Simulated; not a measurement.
# Tl3Y3Mg3, r2SCAN +U: a self-consistent calculation at fixed positions

Program: an electronic-structure code (development build), plane waves with its own PAW datasets. The cell is strained, with displaced atoms. It was generated, and needn't be a real material.

## Input

Lengths are in Å, energies in eV and positions fractional. Keys for the starting density, mixing and convergence are left out.

```yaml
crystal:
  lattice:
    - [3.609434, 6.551352, 0.031923]
    - [-3.616957, 6.555696, 0.012673]
    - [0.011795, 0.015776, 4.532948]
  atoms:
    - { symbol: Tl, position: [0.311706, 0.324946, 0.494082] }
    - { symbol: Tl, position: [0.667227, 0.650471, 0.548882] }
    - { symbol: "Y", position: [0.588591, 0.382348, 0.999008] }
    - { symbol: "Y", position: [0.401962, 0.967468, 0.047985] }
    - { symbol: "Y", position: [0.983852, 0.593999, 0.008734] }
    - { symbol: Tl, position: [0.018826, 0.987935, 0.992114] }
    - { symbol: Mg, position: [0.27436, 0.732074, 0.474904] }
    - { symbol: Mg, position: [0.753909, 0.030707, 0.536341] }
    - { symbol: Mg, position: [0.986875, 0.260033, 0.468179] }
kpoints:
  mp_grid: { grid: [3, 3, 4], shift: [0.5, 0.5, 0.5] }
magnetization:
  spin_polarized: false
scf:
  occupations: { method: fermi_dirac }
  lower_state_search: "off"
hamiltonian:
  pseudopotentials: { kind: paw }
  xc: r2scan
  hubbard:
    projectors: all-electron-ortho-atomic
    sites: [{ species: "Y", l: d, u_eff: 2.05 }]
basis:
  ecutwfc: 500
```

## Result

- Free energy: -51731.8896 eV per cell, -5747.9877 eV per atom (its zero depends on the PAW datasets)
- Energy extrapolated to zero smearing: -51731.8636 eV per cell
- Valence electrons: 102
- k-points at the start of the run: 18
- Spin: not polarised

Electrons near each atom are the smooth valence density's integral over a sphere (radii in Å: Tl 1.40, Y 1.40, Mg 1.40). The spheres may overlap, only waves up to 11 Å⁻¹ are summed, and the values aren't ionic charges.

| Atom | Electrons |
|---|---|
| Tl 1 | 11.62 |
| Tl 2 | 11.68 |
| Y 3 | 8.77 |
| Y 4 | 8.81 |
| Y 5 | 8.74 |
| Tl 6 | 11.68 |
| Mg 7 | 9.07 |
| Mg 8 | 9.00 |
| Mg 9 | 9.12 |

Eigenvalues of the Hubbard occupation matrices (for one spin):

- Y 3 4d: 0.15 0.17 0.21 0.22 0.28
- Y 4 4d: 0.14 0.18 0.19 0.23 0.28
- Y 5 4d: 0.12 0.15 0.18 0.21 0.29

Long-wave Fourier components of the smooth valence density, as the integral over the cell of the density times exp(-iG·r), in electrons:

| h k l | d, Å | Re | Im |
|---|---|---|---|
| 1 1 0 | 6.553 | 5.16 | -3.54 |
| 0 1 0 | 6.331 | 1.48 | -1.09 |
| 1 0 0 | 6.325 | 3.10 | -0.67 |
| 0 0 1 | 4.533 | -11.7 | -0.61 |
| 1 2 0 | 3.741 | 16.0 | 2.90 |
| 1 1 1 | 3.740 | 2.60 | 1.16 |
| 2 1 0 | 3.737 | 5.78 | -0.08 |
| 1 1 -1 | 3.716 | 6.44 | 0.46 |
| 1 0 1 | 3.698 | -1.39 | -1.17 |
| 0 1 -1 | 3.688 | 8.75 | 4.14 |
| 0 1 1 | 3.683 | 5.19 | 2.96 |
| 1 0 -1 | 3.671 | 11.4 | 0.56 |
| 1 -1 0 | 3.613 | 6.14 | 2.84 |
| 2 2 0 | 3.277 | 2.74 | 2.74 |

This state isn't known to be the ground state.
